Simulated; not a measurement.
# Se4Na4K4, LDA: a self-consistent calculation at fixed positions

Program: an electronic-structure code (development build), plane waves with its own PAW datasets. The cell is a known structure type with other elements put in, at an estimated volume, with no exact symmetry. It was generated, and needn't be a real material.

## Input

Lengths are in Å, energies in eV and positions fractional. Keys for the starting density, mixing and convergence are left out.

```yaml
crystal:
  lattice:
    - [7.84473463, 9.536e-05, 0.00012417]
    - [5.662e-05, 4.68562348, -0.00010728]
    - [0.0001341, -0.00019271, 8.41622513]
  atoms:
    - { symbol: Se, position: [0.219415, 0.283444, 0.436019] }
    - { symbol: Se, position: [0.284722, 0.724702, 0.884581] }
    - { symbol: Se, position: [0.722947, 0.211532, 0.094649] }
    - { symbol: Se, position: [0.805651, 0.768387, 0.619139] }
    - { symbol: Na, position: [0.361023, 0.231011, 0.094398] }
    - { symbol: Na, position: [0.171105, 0.843029, 0.592781] }
    - { symbol: Na, position: [0.842236, 0.268938, 0.451367] }
    - { symbol: Na, position: [0.664268, 0.703628, 0.921175] }
    - { symbol: K, position: [0.500653, 0.234658, 0.716981] }
    - { symbol: K, position: [0.999907, 0.751786, 0.190024] }
    - { symbol: K, position: [0.973045, 0.215526, 0.824843] }
    - { symbol: K, position: [0.526317, 0.757657, 0.313263] }
kpoints:
  mp_grid: { grid: [3, 4, 2], shift: [0.5, 0.5, 0.0] }
magnetization:
  spin_polarized: false
scf:
  occupations: { method: cold, width: 0.1068 }
  lower_state_search: "off"
hamiltonian:
  pseudopotentials: { kind: paw }
  xc: lda
basis:
  ecutwfc: 420
```

## Result

- Free energy: -33397.3647 eV per cell, -2783.1137 eV per atom (its zero depends on the PAW datasets)
- Energy extrapolated to zero smearing: -33397.3647 eV per cell
- Valence electrons: 136
- k-points at the start of the run: 12
- Spin: not polarised

Electrons near each atom are the smooth valence density's integral over a sphere (radii in Å: Se 1.40, Na 1.40, K 1.40). The spheres may overlap, only waves up to 11 Å⁻¹ are summed, and the values aren't ionic charges.

| Atom | Electrons |
|---|---|
| Se 1 | 15.03 |
| Se 2 | 15.02 |
| Se 3 | 15.07 |
| Se 4 | 15.07 |
| Na 5 | 8.31 |
| Na 6 | 8.51 |
| Na 7 | 8.37 |
| Na 8 | 8.39 |
| K 9 | 7.89 |
| K 10 | 7.84 |
| K 11 | 7.89 |
| K 12 | 7.85 |

Long-wave Fourier components of the smooth valence density, as the integral over the cell of the density times exp(-iG·r), in electrons:

| h k l | d, Å | Re | Im |
|---|---|---|---|
| 0 0 1 | 8.416 | -0.02 | 7.63 |
| 1 0 0 | 7.845 | 1.14 | 2.54 |
| 1 0 1 | 5.739 | -13.8 | 7.30 |
| 1 0 -1 | 5.738 | -17.3 | 2.51 |
| 0 1 0 | 4.686 | 4.38 | -0.87 |
| 0 0 2 | 4.208 | 13.7 | -3.26 |
| 0 1 -1 | 4.094 | 18.3 | 0.32 |
| 0 1 1 | 4.094 | -20.0 | 3.20 |
| 1 1 0 | 4.023 | 2.62 | 4.22 |
| 1 -1 0 | 4.023 | 2.14 | 0.97 |
| 2 0 0 | 3.922 | -32.9 | 5.89 |
| 1 0 2 | 3.708 | 26.3 | -6.11 |
| 1 0 -2 | 3.708 | -19.5 | 1.99 |
| 1 1 -1 | 3.630 | 16.6 | -1.49 |

This state isn't known to be the ground state.
